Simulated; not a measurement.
# Cs2MoNaF6, a composed functional: a self-consistent calculation at fixed positions

Program: an electronic-structure code (development build), plane waves with its own PAW datasets. The cell is a known structure type with other elements put in, at an estimated volume. It was generated, and needn't be a real material.

## Input

Lengths are in Å, energies in eV and positions fractional. Keys for the starting density, mixing and convergence are left out.

```yaml
crystal:
  lattice:
    - [0.0, 4.323973, 4.323973]
    - [4.323973, 0.0, 4.323973]
    - [4.323973, 4.323973, 0.0]
  atoms:
    - { symbol: Cs, position: [0.25, 0.25, 0.25] }
    - { symbol: Cs, position: [0.75, 0.75, 0.75] }
    - { symbol: Mo, position: [0.0, 0.0, 0.0] }
    - { symbol: Na, position: [0.5, 0.5, 0.5] }
    - { symbol: F, position: [0.765, 0.235, 0.235] }
    - { symbol: F, position: [0.235, 0.765, 0.235] }
    - { symbol: F, position: [0.235, 0.765, 0.765] }
    - { symbol: F, position: [0.765, 0.235, 0.765] }
    - { symbol: F, position: [0.235, 0.235, 0.765] }
    - { symbol: F, position: [0.765, 0.765, 0.235] }
kpoints:
  mp_grid: { grid: [4, 4, 4], shift: [0.0, 0.0, 0.0] }
magnetization:
  spin_polarized: false
scf:
  occupations: { method: tetrahedron }
  lower_state_search: "off"
hamiltonian:
  pseudopotentials: { kind: paw }
  xc: { exchange: { slater: 0.33, b88: 0.67 }, correlation: lyp }
basis:
  ecutwfc: 420
```

## Result

- Free energy: -22425.2944 eV per cell, -2242.5294 eV per atom (its zero depends on the PAW datasets)
- Valence electrons: 83
- k-points at the start of the run: 8
- Spin: not polarised

Electrons near each atom are the smooth valence density's integral over a sphere (radii in Å: Cs 1.40, Mo 1.40, Na 1.40, F 0.96). The spheres may overlap, only waves up to 11 Å⁻¹ are summed, and the values aren't ionic charges.

| Atom | Electrons |
|---|---|
| Cs 1 | 6.71 |
| Cs 2 | 6.71 |
| Mo 3 | 12.96 |
| Na 4 | 8.44 |
| F 5 | 6.71 |
| F 6 | 6.71 |
| F 7 | 6.71 |
| F 8 | 6.71 |
| F 9 | 6.71 |
| F 10 | 6.71 |

Long-wave Fourier components of the smooth valence density, as its integral over the cell times exp(-iG·r), in electrons:

| h k l | d, Å | Re | Im |
|---|---|---|---|
| 0 0 1 | 4.993 | 6.69 | 0.00 |
| 0 1 0 | 4.993 | 6.69 | 0.00 |
| 1 0 0 | 4.993 | 6.69 | 0.00 |
| 1 1 1 | 4.993 | 6.69 | 0.00 |
| 0 1 1 | 4.324 | 20.1 | 0.00 |
| 1 0 1 | 4.324 | 20.1 | 0.00 |
| 1 1 0 | 4.324 | 20.1 | 0.00 |
| 0 1 -1 | 3.058 | 10.0 | 0.00 |
| 1 0 -1 | 3.058 | 10.0 | 0.00 |
| 1 1 2 | 3.058 | 10.0 | 0.00 |
| 1 2 1 | 3.058 | 10.0 | 0.00 |
| 1 -1 0 | 3.058 | 10.0 | 0.00 |
| 2 1 1 | 3.058 | 10.0 | 0.00 |
| 0 1 2 | 2.607 | -0.59 | 0.00 |

This state isn't known to be the ground state.
